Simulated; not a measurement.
# Ni2Mn4S8, a composed functional: a self-consistent calculation at fixed positions

Program: an electronic-structure code (development build), plane waves with its own PAW datasets. The cell is a known structure type with other elements put in, at an estimated volume. It was generated, and needn't be a real material.

## Input

Lengths are in Å, energies in eV and positions fractional. Keys for the starting density, mixing and convergence are left out.

```yaml
crystal:
  lattice:
    - [0.0, 5.02689522, 5.02689522]
    - [5.02689522, 0.0, 5.02689522]
    - [5.02689522, 5.02689522, 0.0]
  atoms:
    - { symbol: Ni, position: [0.0, 0.0, 0.0] }
    - { symbol: Ni, position: [0.25, 0.25, 0.25] }
    - { symbol: Mn, position: [0.625, 0.625, 0.625] }
    - { symbol: Mn, position: [0.125, 0.625, 0.625] }
    - { symbol: Mn, position: [0.625, 0.625, 0.125] }
    - { symbol: Mn, position: [0.625, 0.125, 0.625] }
    - { symbol: S, position: [0.375, 0.375, 0.375] }
    - { symbol: S, position: [0.375, 0.875, 0.875] }
    - { symbol: S, position: [0.375, 0.375, 0.875] }
    - { symbol: S, position: [0.875, 0.375, 0.875] }
    - { symbol: S, position: [0.875, 0.375, 0.375] }
    - { symbol: S, position: [0.875, 0.875, 0.875] }
    - { symbol: S, position: [0.375, 0.875, 0.375] }
    - { symbol: S, position: [0.875, 0.875, 0.375] }
kpoints:
  mp_grid: { grid: [3, 3, 3], shift: [0.0, 0.0, 0.0] }
magnetization:
  spin_polarized: false
scf:
  occupations: { method: fermi_dirac }
  lower_state_search: "off"
hamiltonian:
  pseudopotentials: { kind: paw }
  xc: { exchange: r2scan, correlation: pbesol }
basis:
  ecutwfc: 500
```

## Result

- Free energy: -34601.0344 eV per cell, -2471.5025 eV per atom (its zero depends on the PAW datasets)
- Energy extrapolated to zero smearing: -34600.6136 eV per cell
- Valence electrons: 144
- k-points at the start of the run: 4
- Spin: not polarised

Electrons near each atom are the smooth valence density's integral over a sphere (radii in Å: Ni 1.38, Mn 1.40, S 1.32). The spheres may overlap, only waves up to 11 Å⁻¹ are summed, and the values aren't ionic charges.

| Atom | Electrons |
|---|---|
| Ni 1 | 18.03 |
| Ni 2 | 18.03 |
| Mn 3 | 14.19 |
| Mn 4 | 14.19 |
| Mn 5 | 14.19 |
| Mn 6 | 14.19 |
| S 7 | 5.36 |
| S 8 | 5.36 |
| S 9 | 5.36 |
| S 10 | 5.36 |
| S 11 | 5.36 |
| S 12 | 5.36 |
| S 13 | 5.36 |
| S 14 | 5.36 |

Long-wave Fourier components of the smooth valence density, as its integral over the cell times exp(-iG·r), in electrons:

| h k l | d, Å | Re | Im |
|---|---|---|---|
| 0 0 1 | 5.805 | -2.35 | 2.35 |
| 0 1 0 | 5.805 | -2.35 | 2.35 |
| 1 0 0 | 5.805 | -2.35 | 2.35 |
| 1 1 1 | 5.805 | -2.35 | -2.35 |
| 0 1 -1 | 3.555 | 29.0 | 0.00 |
| 1 0 -1 | 3.555 | 29.0 | 0.00 |
| 1 1 2 | 3.555 | 29.0 | 0.00 |
| 1 2 1 | 3.555 | 29.0 | 0.00 |
| 1 -1 0 | 3.555 | 29.0 | 0.00 |
| 2 1 1 | 3.555 | 29.0 | 0.00 |
| 0 1 2 | 3.031 | 28.3 | 28.3 |
| 0 2 1 | 3.031 | 28.3 | 28.3 |
| 1 0 2 | 3.031 | 28.3 | 28.3 |
| 1 1 -1 | 3.031 | 28.3 | -28.3 |

This state isn't known to be the ground state.
